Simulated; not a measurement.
# Ho2Ga6, r2SCAN +U: a self-consistent calculation at fixed positions

Program: an electronic-structure code (development build), plane waves with its own PAW datasets. The cell is disordered. It was generated, and needn't be a real material.

## Input

Lengths are in Å, energies in eV and positions fractional. Keys for the starting density, mixing and convergence are left out.

```yaml
crystal:
  lattice:
    - [5.358921, -0.238278, -0.65598]
    - [0.494928, 5.471693, -0.199537]
    - [-0.063133, 0.528265, 5.418343]
  atoms:
    - { symbol: Ho, position: [0.138783, 0.861158, 0.791261] }
    - { symbol: Ho, position: [0.766423, 0.097856, 0.238809] }
    - { symbol: Ga, position: [0.270898, 0.278087, 0.457245] }
    - { symbol: Ga, position: [0.618924, 0.046134, 0.722173] }
    - { symbol: Ga, position: [0.500634, 0.658086, 0.497144] }
    - { symbol: Ga, position: [0.963236, 0.36992, 0.795084] }
    - { symbol: Ga, position: [0.646647, 0.641123, 0.951897] }
    - { symbol: Ga, position: [0.915002, 0.583055, 0.360938] }
kpoints:
  mp_grid: { grid: [4, 4, 4], shift: [0.5, 0.0, 0.0] }
magnetization:
  spin_polarized: false
scf:
  occupations: { method: gaussian, width: 0.0288 }
hamiltonian:
  pseudopotentials: { kind: paw }
  xc: r2scan
  hubbard:
    projectors: all-electron-ortho-atomic
    sites: [{ species: Ho, l: f, u_eff: 6.18 }]
basis:
  ecutwfc: 500
```

## Result

- Free energy: -45395.2398 eV per cell, -5674.4050 eV per atom (its zero depends on the PAW datasets)
- Energy extrapolated to zero smearing: -45395.2382 eV per cell
- Valence electrons: 120
- k-points at the start of the run: 32
- Spin: not polarised

Electrons near each atom are the smooth valence density's integral over a sphere (radii in Å: Ho 1.40, Ga 1.40). The spheres may overlap, only waves up to 11 Å⁻¹ are summed, and the values aren't ionic charges.

| Atom | Electrons |
|---|---|
| Ho 1 | 18.90 |
| Ho 2 | 18.89 |
| Ga 3 | 12.21 |
| Ga 4 | 12.43 |
| Ga 5 | 12.21 |
| Ga 6 | 12.21 |
| Ga 7 | 12.32 |
| Ga 8 | 12.36 |

Eigenvalues of the Hubbard occupation matrices (for one spin):

- Ho 1 4f: 0.01 0.13 1.00 1.00 1.00 1.00 1.00
- Ho 2 4f: 0.00 0.12 1.00 1.00 1.00 1.00 1.00

Long-wave Fourier components of the smooth valence density, as its integral over the cell times exp(-iG·r), in electrons:

| h k l | d, Å | Re | Im |
|---|---|---|---|
| 0 1 0 | 5.479 | 3.83 | 4.64 |
| 0 0 1 | 5.381 | -11.8 | 13.1 |
| 1 0 0 | 5.344 | 6.06 | 18.1 |
| 1 0 -1 | 4.089 | -10.4 | 9.76 |
| 0 1 1 | 3.974 | -4.89 | 11.9 |
| 1 1 0 | 3.943 | -1.41 | -3.90 |
| 1 -1 0 | 3.718 | -6.77 | 8.18 |
| 0 1 -1 | 3.717 | 17.6 | 0.72 |
| 1 0 1 | 3.552 | 22.4 | 13.3 |
| 1 -1 -1 | 3.286 | -14.8 | 2.42 |
| 1 1 -1 | 3.267 | -2.48 | -10.6 |
| 1 1 1 | 3.100 | 24.3 | -2.50 |
| 1 -1 1 | 2.873 | 5.77 | -12.1 |
| 0 2 0 | 2.739 | -0.28 | -16.3 |

This state isn't known to be the ground state.
